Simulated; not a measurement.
# N3Sb3As2, PBE: a self-consistent calculation at fixed positions

Program: an electronic-structure code (development build), plane waves with its own PAW datasets. The cell is a known structure type with other elements put in, then strained and with its atoms displaced. It was generated, and needn't be a real material.

## Input

Lengths are in Å, energies in eV and positions fractional. Keys for the starting density, mixing and convergence are left out.

```yaml
crystal:
  lattice:
    - [2.71959, 4.688086, 0.018563]
    - [-2.638424, 4.641225, 0.057751]
    - [-2.712038, 1.583799, 6.717423]
  atoms:
    - { symbol: "N", position: [0.532026, 0.92834, 0.524829] }
    - { symbol: Sb, position: [0.506347, 0.496779, 0.024806] }
    - { symbol: Sb, position: [0.99109, 0.551714, 0.951114] }
    - { symbol: Sb, position: [0.43111, 0.051601, 0.978659] }
    - { symbol: "N", position: [0.06658, 0.832053, 0.270571] }
    - { symbol: "N", position: [0.907383, 0.186014, 0.753251] }
    - { symbol: As, position: [0.750891, 0.540455, 0.224742] }
    - { symbol: As, position: [0.212242, 0.537849, 0.716117] }
kpoints:
  mp_grid: { grid: [4, 4, 3], shift: [0.5, 0.5, 0.5] }
magnetization:
  spin_polarized: false
scf:
  occupations: { method: fermi_dirac }
  lower_state_search: "off"
hamiltonian:
  pseudopotentials: { kind: paw }
  xc: pbe
basis:
  ecutwfc: 420
```

## Result

- Free energy: -30288.3963 eV per cell, -3786.0495 eV per atom (its zero depends on the PAW datasets)
- Energy extrapolated to zero smearing: -30288.2159 eV per cell
- Valence electrons: 90
- k-points at the start of the run: 24
- Spin: not polarised

Electrons near each atom are the smooth valence density's integral over a sphere (radii in Å: N 1.02, Sb 1.40, As 1.40). The spheres may overlap, only waves up to 11 Å⁻¹ are summed, and the values aren't ionic charges.

| Atom | Electrons |
|---|---|
| N 1 | 4.11 |
| Sb 2 | 13.67 |
| Sb 3 | 13.85 |
| Sb 4 | 13.81 |
| N 5 | 4.19 |
| N 6 | 4.21 |
| As 7 | 14.60 |
| As 8 | 14.54 |

Long-wave Fourier components of the smooth valence density, as its integral over the cell times exp(-iG·r), in electrons:

| h k l | d, Å | Re | Im |
|---|---|---|---|
| 0 0 1 | 6.684 | 32.5 | 4.32 |
| 1 0 0 | 4.554 | -4.22 | -1.98 |
| 1 1 0 | 4.526 | -11.3 | 1.13 |
| 0 1 1 | 4.513 | -7.39 | -2.69 |
| 1 1 1 | 4.255 | -26.1 | -6.13 |
| 1 0 -1 | 4.249 | -27.0 | -5.28 |
| 0 1 0 | 4.157 | -26.7 | 7.09 |
| 0 1 2 | 3.429 | 12.2 | 3.44 |
| 1 0 1 | 3.414 | 11.2 | 5.12 |
| 1 1 -1 | 3.387 | 10.9 | 1.19 |
| 0 0 2 | 3.342 | 2.85 | -2.61 |
| 1 1 2 | 3.065 | -14.0 | -7.46 |
| 1 0 -2 | 3.052 | -20.7 | -10.1 |
| 0 1 -1 | 2.996 | -16.5 | -2.31 |

This state isn't known to be the ground state.
